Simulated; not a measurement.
# GdBr6LiZn2, PBE: a self-consistent calculation at fixed positions

Program: an electronic-structure code (development build), plane waves with its own PAW datasets. The cell is a known structure type with other elements put in, at an estimated volume. It was generated, and needn't be a real material.

## Input

Lengths are in Å, energies in eV and positions fractional. Keys for the starting density, mixing and convergence are left out.

```yaml
crystal:
  lattice:
    - [0.0, 7.22999876, 0.0]
    - [7.22999876, 0.0, 0.0]
    - [3.61499938, 3.61499938, -5.17998101]
  atoms:
    - { symbol: Gd, position: [0.0, 0.0, 0.0] }
    - { symbol: Br, position: [0.2501, 0.2501, 0.4998] }
    - { symbol: Br, position: [0.7499, 0.7499, 0.5002] }
    - { symbol: Li, position: [0.5, 0.5, 0.0] }
    - { symbol: Br, position: [0.2507, 0.2507, 0.0] }
    - { symbol: Br, position: [0.2507, 0.7493, 0.0] }
    - { symbol: Br, position: [0.7493, 0.7493, 0.0] }
    - { symbol: Br, position: [0.7493, 0.2507, 0.0] }
    - { symbol: Zn, position: [0.75, 0.25, 0.5] }
    - { symbol: Zn, position: [0.25, 0.75, 0.5] }
kpoints:
  mp_grid: { grid: [3, 3, 4], shift: [0.5, 0.5, 0.5] }
magnetization:
  spin_polarized: true
scf:
  occupations: { method: fermi_dirac }
hamiltonian:
  pseudopotentials: { kind: paw }
  xc: pbe
basis:
  ecutwfc: 420
```

## Result

- Free energy: -32881.3621 eV per cell, -3288.1362 eV per atom (its zero depends on the PAW datasets)
- Energy extrapolated to zero smearing: -32881.2751 eV per cell
- Valence electrons: 87
- k-points at the start of the run: 12
- Spin: collinear
- Total spin moment of the cell: about 7.0 μB

Electrons near each atom are the smooth valence density's integral over a sphere (radii in Å: Gd 1.40, Br 1.40, Li 1.40, Zn 1.40). The spheres may overlap, only waves up to 11 Å⁻¹ are summed, and the values aren't ionic charges. The spin moments are the program's own, from other spheres that don't overlap.

| Atom | Electrons | Spin moment, μB |
|---|---|---|
| Gd 1 | 16.12 | 6.81 |
| Br 2 | 6.14 | 0.00 |
| Br 3 | 6.14 | 0.00 |
| Li 4 | 2.87 | 0.00 |
| Br 5 | 6.17 | 0.00 |
| Br 6 | 6.17 | 0.00 |
| Br 7 | 6.17 | 0.00 |
| Br 8 | 6.17 | 0.00 |
| Zn 9 | 10.57 | 0.01 |
| Zn 10 | 10.57 | 0.01 |

Long-wave Fourier components of the smooth valence density, as its integral over the cell times exp(-iG·r), in electrons:

| h k l | d, Å | Re | Im |
|---|---|---|---|
| 0 1 0 | 5.929 | 12.6 | 0.00 |
| 0 1 1 | 5.929 | 12.6 | 0.00 |
| 1 0 0 | 5.929 | 12.6 | 0.00 |
| 1 0 1 | 5.929 | 12.6 | 0.00 |
| 0 0 1 | 5.180 | 6.76 | 0.00 |
| 1 1 1 | 5.112 | 6.64 | 0.00 |
| 1 -1 0 | 5.112 | 6.64 | 0.00 |
| 1 1 0 | 3.639 | 24.5 | 0.00 |
| 1 1 2 | 3.639 | 24.5 | 0.00 |
| 1 -1 1 | 3.639 | 24.5 | 0.00 |
| 1 -1 -1 | 3.639 | 24.5 | 0.00 |
| 0 2 1 | 3.615 | 24.5 | 0.00 |
| 2 0 1 | 3.615 | 24.5 | 0.00 |
| 0 1 2 | 3.116 | 8.86 | 0.00 |

This state isn't known to be the ground state.
